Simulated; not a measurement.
# K4Ge2As4, PBE: a self-consistent calculation at fixed positions

Program: an electronic-structure code (development build), plane waves with its own PAW datasets. The cell is a slab in vacuum. It was generated, and needn't be a real material.

## Input

Lengths are in Å, energies in eV and positions fractional. Keys for the starting density, mixing and convergence are left out.

```yaml
crystal:
  lattice:
    - [7.906812, 0.0, 0.0]
    - [2.576998, 7.573227, 0.0]
    - [0.0, 0.0, 20.45713242]
  atoms:
    - { symbol: K, position: [0.136964, 0.53563, 0.45527236] }
    - { symbol: K, position: [0.283357, 0.997456, 0.5497343] }
    - { symbol: K, position: [0.772645, 0.92095, 0.41561468] }
    - { symbol: K, position: [0.68303, 0.594278, 0.57682814] }
    - { symbol: Ge, position: [0.615602, 0.358338, 0.44668412] }
    - { symbol: Ge, position: [0.848486, 0.138068, 0.55534497] }
    - { symbol: As, position: [0.910372, 0.323932, 0.45189526] }
    - { symbol: As, position: [0.528135, 0.29955, 0.54803632] }
    - { symbol: As, position: [0.502695, 0.696267, 0.41550301] }
    - { symbol: As, position: [0.932359, 0.876548, 0.584497] }
kpoints:
  mp_grid: { grid: [3, 3, 1], shift: [0.5, 0.5, 0.0] }
magnetization:
  spin_polarized: false
scf:
  occupations: { method: fermi_dirac }
  lower_state_search: "off"
hamiltonian:
  pseudopotentials: { kind: paw }
  xc: pbe
efield:
  axis: 3
  dipole_correction: true
basis:
  ecutwfc: 420
```

## Result

- Free energy: -34164.8003 eV per cell, -3416.4800 eV per atom (its zero depends on the PAW datasets)
- Energy extrapolated to zero smearing: -34164.6644 eV per cell
- Valence electrons: 124
- k-points at the start of the run: 5
- Spin: not polarised

Electrons near each atom are the smooth valence density's integral over a sphere (radii in Å: K 1.40, Ge 1.40, As 1.40). The spheres may overlap, only waves up to 11 Å⁻¹ are summed, and the values aren't ionic charges.

| Atom | Electrons |
|---|---|
| K 1 | 7.85 |
| K 2 | 7.82 |
| K 3 | 7.82 |
| K 4 | 7.84 |
| Ge 5 | 13.14 |
| Ge 6 | 13.23 |
| As 7 | 14.07 |
| As 8 | 14.15 |
| As 9 | 13.79 |
| As 10 | 14.24 |

Long-wave Fourier components of the smooth valence density, as its integral over the cell times exp(-iG·r), in electrons:

| h k l | d, Å | Re | Im |
|---|---|---|---|
| 0 0 1 | 20.457 | -112 | 0.03 |
| 0 0 2 | 10.229 | 81.5 | -0.26 |
| 0 1 0 | 7.573 | -4.40 | -12.8 |
| 1 0 0 | 7.485 | -4.07 | 36.5 |
| 0 1 1 | 7.102 | 7.27 | 26.2 |
| 0 1 -1 | 7.102 | 2.61 | 2.97 |
| 1 0 1 | 7.029 | 2.75 | -24.6 |
| 1 0 -1 | 7.029 | 4.41 | -40.4 |
| 0 0 3 | 6.819 | -40.4 | 0.71 |
| 1 1 0 | 6.466 | 33.5 | 0.21 |
| 1 1 1 | 6.165 | -40.3 | 3.11 |
| 1 1 -1 | 6.165 | -21.2 | -3.37 |
| 0 1 2 | 6.087 | -10.1 | -40.0 |
| 0 1 -2 | 6.087 | -2.34 | 2.08 |

This state isn't known to be the ground state.
